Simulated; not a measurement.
# Ge8Li7, PBE: a self-consistent calculation at fixed positions

Program: an electronic-structure code (development build), plane waves with its own PAW datasets. The cell is a crystal's, with a point defect. It was generated, and needn't be a real material.

## Input

Lengths are in Å, energies in eV and positions fractional. Keys for the starting density, mixing and convergence are left out.

```yaml
crystal:
  lattice:
    - [-0.023871, 0.026035, 5.884958]
    - [4.886878, -4.895039, 2.900356]
    - [4.954961, 4.939251, -2.940652]
  atoms:
    - { symbol: Ge, position: [0.539313, 0.178841, 0.05901] }
    - { symbol: Ge, position: [0.23056, 0.450609, 0.151093] }
    - { symbol: Ge, position: [0.184076, 0.327348, 0.43719] }
    - { symbol: Ge, position: [0.996963, 0.053655, 0.343231] }
    - { symbol: Ge, position: [0.489298, 0.810488, 0.948059] }
    - { symbol: Ge, position: [0.839346, 0.569796, 0.840711] }
    - { symbol: Ge, position: [0.826576, 0.662615, 0.552801] }
    - { symbol: Ge, position: [0.001561, 0.901334, 0.669189] }
    - { symbol: Li, position: [0.969245, 0.221856, 0.971202] }
    - { symbol: Li, position: [0.678674, 0.561174, 0.194799] }
    - { symbol: Li, position: [0.491518, 0.972901, 0.288967] }
    - { symbol: Li, position: [0.025842, 0.801812, 0.02606] }
    - { symbol: Li, position: [0.337105, 0.484001, 0.794771] }
    - { symbol: Li, position: [0.247639, 0.691758, 0.452903] }
    - { symbol: Li, position: [0.54053, 0.044555, 0.703324] }
kpoints:
  mp_grid: { grid: [4, 3, 3], shift: [0.0, 0.0, 0.0] }
magnetization:
  spin_polarized: false
scf:
  occupations: { method: fermi_dirac, width: 0.0466 }
  lower_state_search: "off"
hamiltonian:
  pseudopotentials: { kind: paw }
  xc: pbe
basis:
  ecutwfc: 420
```

## Result

- Free energy: -35794.8195 eV per cell, -2386.3213 eV per atom (its zero depends on the PAW datasets)
- Energy extrapolated to zero smearing: -35794.8093 eV per cell
- Valence electrons: 133
- k-points at the start of the run: 19
- Spin: not polarised

Electrons near each atom are the smooth valence density's integral over a sphere (radii in Å: Ge 1.40, Li 1.40). The spheres may overlap, only waves up to 11 Å⁻¹ are summed, and the values aren't ionic charges.

| Atom | Electrons |
|---|---|
| Ge 1 | 12.91 |
| Ge 2 | 13.04 |
| Ge 3 | 12.83 |
| Ge 4 | 12.80 |
| Ge 5 | 12.88 |
| Ge 6 | 13.09 |
| Ge 7 | 13.08 |
| Ge 8 | 12.96 |
| Li 9 | 2.62 |
| Li 10 | 2.75 |
| Li 11 | 2.65 |
| Li 12 | 2.80 |
| Li 13 | 2.64 |
| Li 14 | 2.71 |
| Li 15 | 2.63 |

Long-wave Fourier components of the smooth valence density, as its integral over the cell times exp(-iG·r), in electrons:

| h k l | d, Å | Re | Im |
|---|---|---|---|
| 0 0 1 | 6.997 | 4.08 | -1.10 |
| 0 1 0 | 6.934 | -3.25 | 7.49 |
| 1 0 0 | 5.073 | 16.4 | -1.50 |
| 1 0 -1 | 5.069 | -13.1 | -2.07 |
| 1 1 -1 | 5.033 | -10.3 | 4.81 |
| 1 1 0 | 5.032 | -22.8 | 9.16 |
| 0 1 -1 | 4.930 | 23.9 | -0.62 |
| 0 1 1 | 4.921 | -31.9 | -2.93 |
| 1 0 1 | 3.543 | -50.4 | 6.83 |
| 1 -1 0 | 3.539 | 16.7 | -0.96 |
| 1 0 -2 | 3.539 | -12.5 | -5.67 |
| 1 -1 -1 | 3.536 | -49.8 | 6.06 |
| 1 1 -2 | 3.529 | -51.6 | -0.71 |
| 1 1 1 | 3.528 | 6.31 | -3.62 |

This state isn't known to be the ground state.
